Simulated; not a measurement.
# Na2S4Sb2Ba2CaTeO6, PBE: a self-consistent calculation at fixed positions

Program: an electronic-structure code (development build), plane waves with its own PAW datasets. The cell is a stack of two films. It was generated, and needn't be a real material.

## Input

Lengths are in Å, energies in eV and positions fractional. Keys for the starting density, mixing and convergence are left out.

```yaml
crystal:
  lattice:
    - [5.809408, 0.05719, 0.025753]
    - [0.053651, 5.669215, 0.090607]
    - [0.044268, 0.155817, 10.005453]
  atoms:
    - { symbol: Na, position: [0.976236, 0.911956, 0.410935] }
    - { symbol: Na, position: [0.484474, 0.902992, 0.13099] }
    - { symbol: S, position: [0.913255, 0.42107, 0.410994] }
    - { symbol: S, position: [0.501777, 0.399048, 0.139088] }
    - { symbol: Sb, position: [0.955772, 0.396937, 0.130599] }
    - { symbol: Sb, position: [0.504693, 0.389956, 0.42937] }
    - { symbol: S, position: [0.977221, 0.844822, 0.151046] }
    - { symbol: S, position: [0.476552, 0.960639, 0.418898] }
    - { symbol: Ba, position: [0.324701, 0.320783, 0.678073] }
    - { symbol: Ba, position: [0.801738, 0.813554, 0.681086] }
    - { symbol: Ca, position: [0.818523, 0.274501, 0.896113] }
    - { symbol: Te, position: [0.292367, 0.793617, 0.897488] }
    - { symbol: O, position: [0.060128, 0.567024, 0.906124] }
    - { symbol: O, position: [0.544837, 0.568564, 0.898422] }
    - { symbol: O, position: [0.499554, 0.046647, 0.88895] }
    - { symbol: O, position: [0.077427, 0.052255, 0.896649] }
    - { symbol: O, position: [0.278221, 0.77859, 0.714812] }
    - { symbol: O, position: [0.780712, 0.27944, 0.673877] }
kpoints:
  mp_grid: { grid: [3, 3, 2], shift: [0.0, 0.0, 0.0] }
magnetization:
  spin_polarized: false
scf:
  occupations: { method: fermi_dirac }
  lower_state_search: "off"
hamiltonian:
  pseudopotentials: { kind: paw }
  xc: pbe
basis:
  ecutwfc: 420
```

## Result

- Free energy: -43654.5600 eV per cell, -2425.2533 eV per atom (its zero depends on the PAW datasets)
- Energy extrapolated to zero smearing: -43654.5517 eV per cell
- Valence electrons: 154
- k-points at the start of the run: 10
- Spin: not polarised

Electrons near each atom are the smooth valence density's integral over a sphere (radii in Å: Na 1.40, S 1.32, Sb 1.40, Ba 1.40, Ca 1.40, Te 1.40, O 0.95). The spheres may overlap, only waves up to 11 Å⁻¹ are summed, and the values aren't ionic charges.

| Atom | Electrons |
|---|---|
| Na 1 | 8.35 |
| Na 2 | 8.37 |
| S 3 | 5.33 |
| S 4 | 5.18 |
| Sb 5 | 12.92 |
| Sb 6 | 13.14 |
| S 7 | 5.26 |
| S 8 | 5.32 |
| Ba 9 | 7.48 |
| Ba 10 | 7.37 |
| Ca 11 | 9.16 |
| Te 12 | 15.45 |
| O 13 | 5.75 |
| O 14 | 5.68 |
| O 15 | 5.73 |
| O 16 | 5.79 |
| O 17 | 5.78 |
| O 18 | 5.56 |

Long-wave Fourier components of the smooth valence density, as its integral over the cell times exp(-iG·r), in electrons:

| h k l | d, Å | Re | Im |
|---|---|---|---|
| 0 0 1 | 10.001 | 19.3 | 14.1 |
| 1 0 0 | 5.809 | -3.07 | -1.24 |
| 0 1 0 | 5.666 | -4.27 | -0.80 |
| 1 0 1 | 5.041 | 15.9 | -11.9 |
| 1 0 -1 | 5.005 | -1.98 | -5.10 |
| 0 0 2 | 5.001 | 6.77 | 19.6 |
| 0 1 1 | 4.998 | -4.70 | 14.1 |
| 0 1 -1 | 4.865 | 7.53 | 3.70 |
| 1 1 0 | 4.095 | 18.3 | -8.75 |
| 1 -1 0 | 4.018 | -21.4 | -7.16 |
| 1 1 1 | 3.829 | -0.48 | -9.72 |
| 0 1 2 | 3.809 | -7.91 | 2.64 |
| 1 0 2 | 3.806 | 5.64 | -5.31 |
| 1 0 -2 | 3.774 | -12.5 | 5.20 |

This state isn't known to be the ground state.
